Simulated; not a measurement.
# Eu2O2Cl2C, PBE: a self-consistent calculation at fixed positions

Program: an electronic-structure code (development build), plane waves with its own PAW datasets. The cell is a known structure type with other elements put in, then strained and with its atoms displaced. It was generated, and needn't be a real material.

## Input

Lengths are in Å, energies in eV and positions fractional. Keys for the starting density, mixing and convergence are left out.

```yaml
crystal:
  lattice:
    - [-0.038376, 4.190185, 0.045311]
    - [4.894153, -2.138732, 0.060391]
    - [0.895506, -0.085736, -7.008129]
  atoms:
    - { symbol: Eu, position: [0.302656, 0.619972, 0.283932] }
    - { symbol: Eu, position: [0.724376, 0.368563, 0.731217] }
    - { symbol: O, position: [0.150332, 0.291227, 0.525362] }
    - { symbol: O, position: [0.88476, 0.776419, 0.428643] }
    - { symbol: Cl, position: [0.381615, 0.70032, 0.875374] }
    - { symbol: Cl, position: [0.61477, 0.247422, 0.164173] }
    - { symbol: C, position: [0.023164, 0.000469, 0.500477] }
kpoints:
  mp_grid: { grid: [5, 4, 3], shift: [0.0, 0.5, 0.0] }
magnetization:
  spin_polarized: false
scf:
  occupations: { method: fermi_dirac }
  lower_state_search: "off"
hamiltonian:
  pseudopotentials: { kind: paw }
  xc: pbe
basis:
  ecutwfc: 420
```

## Result

- Free energy: -21069.2012 eV per cell, -3009.8859 eV per atom (its zero depends on the PAW datasets)
- Energy extrapolated to zero smearing: -21068.3417 eV per cell
- Valence electrons: 64
- k-points at the start of the run: 30
- Spin: not polarised

Electrons near each atom are the smooth valence density's integral over a sphere (radii in Å: Eu 1.40, O 0.95, Cl 1.28, C 1.06). The spheres may overlap, only waves up to 11 Å⁻¹ are summed, and the values aren't ionic charges.

| Atom | Electrons |
|---|---|
| Eu 1 | 14.87 |
| Eu 2 | 14.72 |
| O 3 | 5.76 |
| O 4 | 5.95 |
| Cl 5 | 6.25 |
| Cl 6 | 6.25 |
| C 7 | 4.68 |

Long-wave Fourier components of the smooth valence density, as its integral over the cell times exp(-iG·r), in electrons:

| h k l | d, Å | Re | Im |
|---|---|---|---|
| 0 0 1 | 7.021 | -11.7 | -2.21 |
| 0 1 0 | 4.846 | -17.4 | -0.76 |
| 0 1 1 | 4.210 | 11.9 | -0.64 |
| 1 -1 0 | 3.867 | -7.39 | 2.50 |
| 1 0 0 | 3.824 | -3.19 | -0.84 |
| 0 1 -1 | 3.798 | -12.4 | 1.42 |
| 0 0 2 | 3.510 | -12.6 | 4.50 |
| 1 -1 -1 | 3.483 | -20.8 | 1.65 |
| 1 0 1 | 3.391 | -25.2 | 2.98 |
| 1 0 -1 | 3.326 | 2.94 | 0.50 |
| 1 -1 1 | 3.299 | 1.32 | -2.61 |
| 0 1 2 | 3.003 | -1.41 | -0.73 |
| 0 1 -2 | 2.706 | 26.9 | 2.61 |
| 1 -1 -2 | 2.686 | 22.3 | -0.25 |

This state isn't known to be the ground state.
